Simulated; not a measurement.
# Pr3Mg3Pd3, PBE: a self-consistent calculation at fixed positions

Program: an electronic-structure code (development build), plane waves with its own PAW datasets. The cell is a known structure type with other elements put in, at an estimated volume. It was generated, and needn't be a real material.

## Input

Lengths are in Å, energies in eV and positions fractional. Keys for the starting density, mixing and convergence are left out.

```yaml
crystal:
  lattice:
    - [7.443976, 0.0, 0.0]
    - [-3.721988, 6.446677, 0.0]
    - [0.0, 0.0, 4.083036]
  atoms:
    - { symbol: Pr, position: [0.5862, 0.0, 0.0] }
    - { symbol: Pr, position: [0.4138, 0.4138, 0.0] }
    - { symbol: Pr, position: [0.0, 0.5862, 0.0] }
    - { symbol: Mg, position: [0.2391, 0.0, 0.5] }
    - { symbol: Mg, position: [0.7609, 0.7609, 0.5] }
    - { symbol: Mg, position: [0.0, 0.2391, 0.5] }
    - { symbol: Pd, position: [0.0, 0.0, 0.0] }
    - { symbol: Pd, position: [0.6667, 0.3333, 0.5] }
    - { symbol: Pd, position: [0.3333, 0.6667, 0.5] }
kpoints:
  mp_grid: { grid: [3, 3, 5], shift: [0.0, 0.0, 0.0] }
magnetization:
  spin_polarized: false
scf:
  occupations: { method: fermi_dirac }
  lower_state_search: "off"
hamiltonian:
  pseudopotentials: { kind: paw }
  xc: pbe
basis:
  ecutwfc: 420
```

## Result

- Free energy: -47497.4923 eV per cell, -5277.4991 eV per atom (its zero depends on the PAW datasets)
- Energy extrapolated to zero smearing: -47496.8143 eV per cell
- Valence electrons: 123
- k-points at the start of the run: 12
- Spin: not polarised

Electrons near each atom are the smooth valence density's integral over a sphere (radii in Å: Pr 1.40, Mg 1.40, Pd 1.40). The spheres may overlap, only waves up to 11 Å⁻¹ are summed, and the values aren't ionic charges.

| Atom | Electrons |
|---|---|
| Pr 1 | 10.45 |
| Pr 2 | 10.45 |
| Pr 3 | 10.45 |
| Mg 4 | 9.11 |
| Mg 5 | 9.11 |
| Mg 6 | 9.11 |
| Pd 7 | 17.41 |
| Pd 8 | 17.35 |
| Pd 9 | 17.35 |

Long-wave Fourier components of the smooth valence density, as its integral over the cell times exp(-iG·r), in electrons:

| h k l | d, Å | Re | Im |
|---|---|---|---|
| 0 1 0 | 6.447 | 2.81 | 0.00 |
| 1 0 0 | 6.447 | 2.81 | 0.00 |
| 1 -1 0 | 6.447 | 2.79 | 0.00 |
| 0 0 1 | 4.083 | -14.5 | 0.00 |
| 1 1 0 | 3.722 | 24.7 | -0.61 |
| 1 -2 0 | 3.722 | 24.7 | -0.61 |
| 2 -1 0 | 3.722 | 24.7 | 0.61 |
| 0 1 1 | 3.449 | 12.5 | 0.00 |
| 0 1 -1 | 3.449 | 12.5 | 0.00 |
| 1 0 1 | 3.449 | 12.5 | 0.00 |
| 1 0 -1 | 3.449 | 12.5 | 0.00 |
| 1 -1 1 | 3.449 | 12.5 | 0.00 |
| 1 -1 -1 | 3.449 | 12.5 | 0.00 |
| 0 2 0 | 3.223 | 4.72 | 0.00 |

This state isn't known to be the ground state.
